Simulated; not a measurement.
# F6Cs2Cu, r2SCAN: a self-consistent calculation at fixed positions

Program: an electronic-structure code (development build), plane waves with its own PAW datasets. The cell is strained, with displaced atoms. It was generated, and needn't be a real material.

## Input

Lengths are in Å, energies in eV and positions fractional. Keys for the starting density, mixing and convergence are left out.

```yaml
crystal:
  lattice:
    - [-3.174262, 3.167334, 4.466701]
    - [3.15096, -3.15676, 4.44273]
    - [3.175811, 3.158309, -4.459218]
  atoms:
    - { symbol: F, position: [0.204995, 0.197087, 0.997938] }
    - { symbol: F, position: [0.80738, 0.801992, 0.004714] }
    - { symbol: F, position: [0.192847, 0.185816, 0.387356] }
    - { symbol: F, position: [0.199566, 0.802479, 0.002717] }
    - { symbol: F, position: [0.803296, 0.800237, 0.600066] }
    - { symbol: F, position: [0.806194, 0.195276, 0.997349] }
    - { symbol: Cs, position: [0.744204, 0.252498, 0.499449] }
    - { symbol: Cs, position: [0.251616, 0.750021, 0.501017] }
    - { symbol: Cu, position: [0.001626, 0.999288, 0.995902] }
kpoints:
  mp_grid: { grid: [4, 4, 4], shift: [0.0, 0.5, 0.0] }
magnetization:
  spin_polarized: false
scf:
  occupations: { method: gaussian, width: 0.0687 }
  lower_state_search: "off"
hamiltonian:
  pseudopotentials: { kind: paw }
  xc: r2scan
basis:
  ecutwfc: 500
```

## Result

- Free energy: -22863.6251 eV per cell, -2540.4028 eV per atom (its zero depends on the PAW datasets)
- Energy extrapolated to zero smearing: -22863.6033 eV per cell
- Valence electrons: 79
- k-points at the start of the run: 32
- Spin: not polarised

Electrons near each atom are the smooth valence density's integral over a sphere (radii in Å: F 0.96, Cs 1.40, Cu 1.40). The spheres may overlap, only waves up to 11 Å⁻¹ are summed, and the values aren't ionic charges.

| Atom | Electrons |
|---|---|
| F 1 | 6.71 |
| F 2 | 6.71 |
| F 3 | 6.72 |
| F 4 | 6.71 |
| F 5 | 6.71 |
| F 6 | 6.72 |
| Cs 7 | 6.66 |
| Cs 8 | 6.65 |
| Cu 9 | 21.33 |

Long-wave Fourier components of the smooth valence density, as its integral over the cell times exp(-iG·r), in electrons:

| h k l | d, Å | Re | Im |
|---|---|---|---|
| 1 0 -1 | 5.171 | 29.4 | -0.92 |
| 1 0 0 | 5.164 | 29.3 | -0.36 |
| 0 1 -1 | 5.152 | 28.9 | -0.26 |
| 0 1 0 | 5.146 | 29.8 | 0.33 |
| 0 0 1 | 4.474 | 21.1 | -0.07 |
| 1 -1 0 | 4.472 | 21.1 | -1.14 |
| 1 1 -1 | 4.455 | 20.8 | -0.23 |
| 2 0 -1 | 3.165 | 14.5 | 0.29 |
| 1 -1 -1 | 3.163 | 14.9 | 0.03 |
| 1 -1 1 | 3.163 | 14.5 | -0.12 |
| 1 1 -2 | 3.160 | 13.9 | -0.50 |
| 1 1 0 | 3.154 | 14.8 | -0.33 |
| 0 2 -1 | 3.148 | 14.3 | -0.05 |
| 2 -1 -1 | 2.701 | 10.7 | -0.73 |

This state isn't known to be the ground state.
